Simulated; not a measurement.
# Li4Zn2Sn2Se8, a composed functional: a self-consistent calculation at fixed positions

Program: an electronic-structure code (development build), plane waves with its own PAW datasets. The cell is strained, with displaced atoms. It was generated, and needn't be a real material.

## Input

Lengths are in Å, energies in eV and positions fractional. Keys for the starting density, mixing and convergence are left out.

```yaml
crystal:
  lattice:
    - [6.570446, 0.02194, 0.008298]
    - [0.023074, 6.948782, -0.01932]
    - [0.003197, -0.022897, 8.228457]
  atoms:
    - { symbol: Li, position: [0.398524, 0.177567, 0.356286] }
    - { symbol: Li, position: [0.870214, 0.843457, 0.839133] }
    - { symbol: Li, position: [0.412816, 0.685596, 0.092218] }
    - { symbol: Li, position: [0.860279, 0.314373, 0.613093] }
    - { symbol: Zn, position: [0.377062, 0.679553, 0.626398] }
    - { symbol: Zn, position: [0.845987, 0.343573, 0.124093] }
    - { symbol: Sn, position: [0.884807, 0.800681, 0.339665] }
    - { symbol: Sn, position: [0.328095, 0.155803, 0.902117] }
    - { symbol: Se, position: [0.489112, 0.847231, 0.370534] }
    - { symbol: Se, position: [0.002187, 0.161651, 0.829313] }
    - { symbol: Se, position: [0.493647, 0.342947, 0.588381] }
    - { symbol: Se, position: [0.981879, 0.609539, 0.106151] }
    - { symbol: Se, position: [0.502232, 0.817065, 0.846466] }
    - { symbol: Se, position: [0.998751, 0.174955, 0.334138] }
    - { symbol: Se, position: [0.005711, 0.672259, 0.601352] }
    - { symbol: Se, position: [0.506193, 0.299251, 0.115851] }
kpoints:
  mp_grid: { grid: [3, 3, 3], shift: [0.5, 0.5, 0.0] }
magnetization:
  spin_polarized: false
scf:
  occupations: { method: fermi_dirac }
  lower_state_search: "off"
hamiltonian:
  pseudopotentials: { kind: paw }
  xc:
    exchange: { pbe: { weight: 1.0, kappa: 0.635, mu: 0.1356 } }
    correlation: pbe
basis:
  ecutwfc: 420
```

## Result

- Free energy: -62664.0836 eV per cell, -3916.5052 eV per atom (its zero depends on the PAW datasets)
- Energy extrapolated to zero smearing: -62664.0834 eV per cell
- Valence electrons: 192
- k-points at the start of the run: 14
- Spin: not polarised

Electrons near each atom are the smooth valence density's integral over a sphere (radii in Å: Li 1.40, Zn 1.40, Sn 1.40, Se 1.40). The spheres may overlap, only waves up to 11 Å⁻¹ are summed, and the values aren't ionic charges.

| Atom | Electrons |
|---|---|
| Li 1 | 3.20 |
| Li 2 | 2.89 |
| Li 3 | 2.78 |
| Li 4 | 2.95 |
| Zn 5 | 11.51 |
| Zn 6 | 11.86 |
| Sn 7 | 12.32 |
| Sn 8 | 12.47 |
| Se 9 | 15.04 |
| Se 10 | 15.27 |
| Se 11 | 14.99 |
| Se 12 | 15.37 |
| Se 13 | 15.20 |
| Se 14 | 15.03 |
| Se 15 | 15.11 |
| Se 16 | 15.30 |

Long-wave Fourier components of the smooth valence density, as the integral over the cell of the density times exp(-iG·r), in electrons:

| h k l | d, Å | Re | Im |
|---|---|---|---|
| 0 0 1 | 8.228 | -0.54 | -3.59 |
| 0 1 0 | 6.949 | -1.56 | -2.07 |
| 1 0 0 | 6.570 | 0.67 | -0.07 |
| 0 1 -1 | 5.324 | 6.67 | -26.2 |
| 0 1 1 | 5.294 | -5.64 | -20.0 |
| 1 0 1 | 5.138 | 22.1 | -12.3 |
| 1 0 -1 | 5.130 | -17.7 | 15.7 |
| 1 1 0 | 4.790 | -6.56 | -7.81 |
| 1 -1 0 | 4.758 | -4.00 | -3.89 |
| 1 1 -1 | 4.144 | -18.1 | -19.1 |
| 1 1 1 | 4.135 | -7.67 | -4.31 |
| 1 -1 1 | 4.128 | -15.8 | -1.29 |
| 0 0 2 | 4.114 | -5.84 | -3.18 |
| 1 -1 -1 | 4.110 | 4.03 | -14.3 |

This state isn't known to be the ground state.
